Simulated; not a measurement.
# Ge11ZnCo4, PBE: a self-consistent calculation at fixed positions

Program: an electronic-structure code (development build), plane waves with its own PAW datasets. The cell is a crystal's, with a point defect. It was generated, and needn't be a real material.

## Input

Lengths are in Å, energies in eV and positions fractional. Keys for the starting density, mixing and convergence are left out.

```yaml
crystal:
  lattice:
    - [6.395333, 0.194049, 0.151549]
    - [0.194049, 6.252425, 0.001286]
    - [0.156365, 0.001327, 6.583107]
  atoms:
    - { symbol: Ge, position: [0.154275, 0.176086, 0.261534] }
    - { symbol: Ge, position: [0.360708, 0.656861, 0.73252] }
    - { symbol: Ge, position: [0.862117, 0.845418, 0.246168] }
    - { symbol: Ge, position: [0.69148, 0.350248, 0.765517] }
    - { symbol: Zn, position: [0.654141, 0.348118, 0.238893] }
    - { symbol: Ge, position: [0.851888, 0.840879, 0.739904] }
    - { symbol: Ge, position: [0.328548, 0.643774, 0.244254] }
    - { symbol: Ge, position: [0.184637, 0.179412, 0.750357] }
    - { symbol: Ge, position: [0.007399, 0.507895, 0.010108] }
    - { symbol: Ge, position: [0.013415, 0.48185, 0.487439] }
    - { symbol: Ge, position: [0.4626, 0.01543, 0.50951] }
    - { symbol: Ge, position: [0.482073, 0.008492, 0.001798] }
    - { symbol: Co, position: [0.34863, 0.319813, 0.001121] }
    - { symbol: Co, position: [0.154994, 0.860967, 0.489264] }
    - { symbol: Co, position: [0.642897, 0.677934, 0.018444] }
    - { symbol: Co, position: [0.850021, 0.14009, 0.496242] }
kpoints:
  mp_grid: { grid: [3, 3, 3], shift: [0.0, 0.0, 0.5] }
magnetization:
  spin_polarized: false
scf:
  occupations: { method: fermi_dirac }
  lower_state_search: "off"
hamiltonian:
  pseudopotentials: { kind: paw }
  xc: pbe
basis:
  ecutwfc: 420
```

## Result

- Free energy: -71064.9435 eV per cell, -4441.5590 eV per atom (its zero depends on the PAW datasets)
- Energy extrapolated to zero smearing: -71064.7494 eV per cell
- Valence electrons: 234
- k-points at the start of the run: 14
- Spin: not polarised

Electrons near each atom are the smooth valence density's integral over a sphere (radii in Å: Ge 1.40, Zn 1.40, Co 1.39). The spheres may overlap, only waves up to 11 Å⁻¹ are summed, and the values aren't ionic charges.

| Atom | Electrons |
|---|---|
| Ge 1 | 13.14 |
| Ge 2 | 12.79 |
| Ge 3 | 12.90 |
| Ge 4 | 12.85 |
| Zn 5 | 11.24 |
| Ge 6 | 12.85 |
| Ge 7 | 13.01 |
| Ge 8 | 13.07 |
| Ge 9 | 12.94 |
| Ge 10 | 13.01 |
| Ge 11 | 13.05 |
| Ge 12 | 13.26 |
| Co 13 | 17.43 |
| Co 14 | 17.23 |
| Co 15 | 17.07 |
| Co 16 | 17.03 |

Long-wave Fourier components of the smooth valence density, as its integral over the cell times exp(-iG·r), in electrons:

| h k l | d, Å | Re | Im |
|---|---|---|---|
| 0 0 1 | 6.577 | -0.40 | -2.92 |
| 1 0 0 | 6.381 | 2.63 | -9.12 |
| 0 1 0 | 6.244 | 3.09 | -3.19 |
| 1 0 1 | 4.692 | -38.6 | -0.67 |
| 1 1 0 | 4.606 | -6.59 | -1.82 |
| 0 1 -1 | 4.532 | -35.3 | -1.00 |
| 0 1 1 | 4.524 | -30.2 | 1.89 |
| 1 0 -1 | 4.475 | -33.3 | 8.70 |
| 1 -1 0 | 4.332 | 4.37 | -1.03 |
| 1 1 1 | 3.833 | -36.1 | 1.32 |
| 1 1 -1 | 3.716 | -42.5 | 3.86 |
| 1 -1 1 | 3.675 | 33.2 | -3.86 |
| 1 -1 -1 | 3.563 | 30.1 | -0.85 |
| 0 0 2 | 3.289 | 13.7 | -4.43 |

This state isn't known to be the ground state.
